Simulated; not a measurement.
# Eu4V2As4, PBE +U: a self-consistent calculation at fixed positions

Program: an electronic-structure code (development build), plane waves with its own PAW datasets. The cell is a known structure type with other elements put in, at an estimated volume. It was generated, and needn't be a real material.

## Input

Lengths are in Å, energies in eV and positions fractional. Keys for the starting density, mixing and convergence are left out.

```yaml
crystal:
  lattice:
    - [4.38426731, 0.0, 0.0]
    - [2.19213365, -8.31439353, 0.0]
    - [0.0, 0.0, -7.40137453]
  atoms:
    - { symbol: Eu, position: [0.29783, 0.40434, 0.39366] }
    - { symbol: Eu, position: [0.70217, 0.59566, 0.89366] }
    - { symbol: Eu, position: [0.46614, 0.06772, 0.73382] }
    - { symbol: Eu, position: [0.53386, 0.93228, 0.23382] }
    - { symbol: V, position: [0.09655, 0.8069, 0.57503] }
    - { symbol: V, position: [0.90345, 0.1931, 0.07503] }
    - { symbol: As, position: [0.06326, 0.87348, 0.94136] }
    - { symbol: As, position: [0.93674, 0.12652, 0.44136] }
    - { symbol: As, position: [0.32336, 0.35328, 0.98021] }
    - { symbol: As, position: [0.67664, 0.64672, 0.48021] }
kpoints:
  mp_grid: { grid: [4, 2, 3], shift: [0.0, 0.5, 0.5] }
magnetization:
  spin_polarized: true
scf:
  occupations: { method: fermi_dirac }
hamiltonian:
  pseudopotentials: { kind: paw }
  xc: pbe
  hubbard:
    projectors: all-electron-ortho-atomic
    sites:
      - { species: Eu, l: f, u: 7.98, j: 0.53 }
      - { species: V, l: d, u: 1.97, j: 0.86 }
basis:
  ecutwfc: 420
```

## Result

- Free energy: -60320.5283 eV per cell, -6032.0528 eV per atom (its zero depends on the PAW datasets)
- Energy extrapolated to zero smearing: -60320.4882 eV per cell
- Valence electrons: 154
- k-points at the start of the run: 8
- Spin: collinear
- Total spin moment of the cell: about 34.0 μB

Electrons near each atom are the smooth valence density's integral over a sphere (radii in Å: Eu 1.40, V 1.40, As 1.40). The spheres may overlap, only waves up to 11 Å⁻¹ are summed, and the values aren't ionic charges. The spin moments are the program's own, from other spheres that don't overlap.

| Atom | Electrons | Spin moment, μB |
|---|---|---|
| Eu 1 | 14.87 | 6.93 |
| Eu 2 | 14.87 | 6.93 |
| Eu 3 | 14.92 | 6.93 |
| Eu 4 | 14.92 | 6.93 |
| V 5 | 11.82 | 2.36 |
| V 6 | 11.82 | 2.36 |
| As 7 | 14.14 | -0.11 |
| As 8 | 14.14 | -0.11 |
| As 9 | 14.17 | -0.12 |
| As 10 | 14.17 | -0.12 |

Long-wave Fourier components of the smooth valence density, as its integral over the cell times exp(-iG·r), in electrons:

| h k l | d, Å | Re | Im |
|---|---|---|---|
| 0 1 0 | 8.314 | 13.9 | 0.00 |
| 0 1 1 | 5.528 | -12.0 | -8.29 |
| 0 1 -1 | 5.528 | 12.0 | -8.29 |
| 1 0 0 | 4.239 | -3.41 | 0.00 |
| 1 1 0 | 4.239 | -3.41 | 0.00 |
| 0 2 0 | 4.157 | 3.01 | 0.00 |
| 0 0 2 | 3.701 | 33.2 | 23.4 |
| 1 0 1 | 3.679 | 1.83 | -1.42 |
| 1 0 -1 | 3.679 | -1.83 | -1.42 |
| 1 1 1 | 3.679 | -1.83 | 1.42 |
| 1 1 -1 | 3.679 | 1.83 | 1.42 |
| 0 2 1 | 3.625 | 13.5 | 17.1 |
| 0 2 -1 | 3.625 | -13.5 | 17.1 |
| 1 2 0 | 3.439 | 24.9 | 0.00 |

This state isn't known to be the ground state.
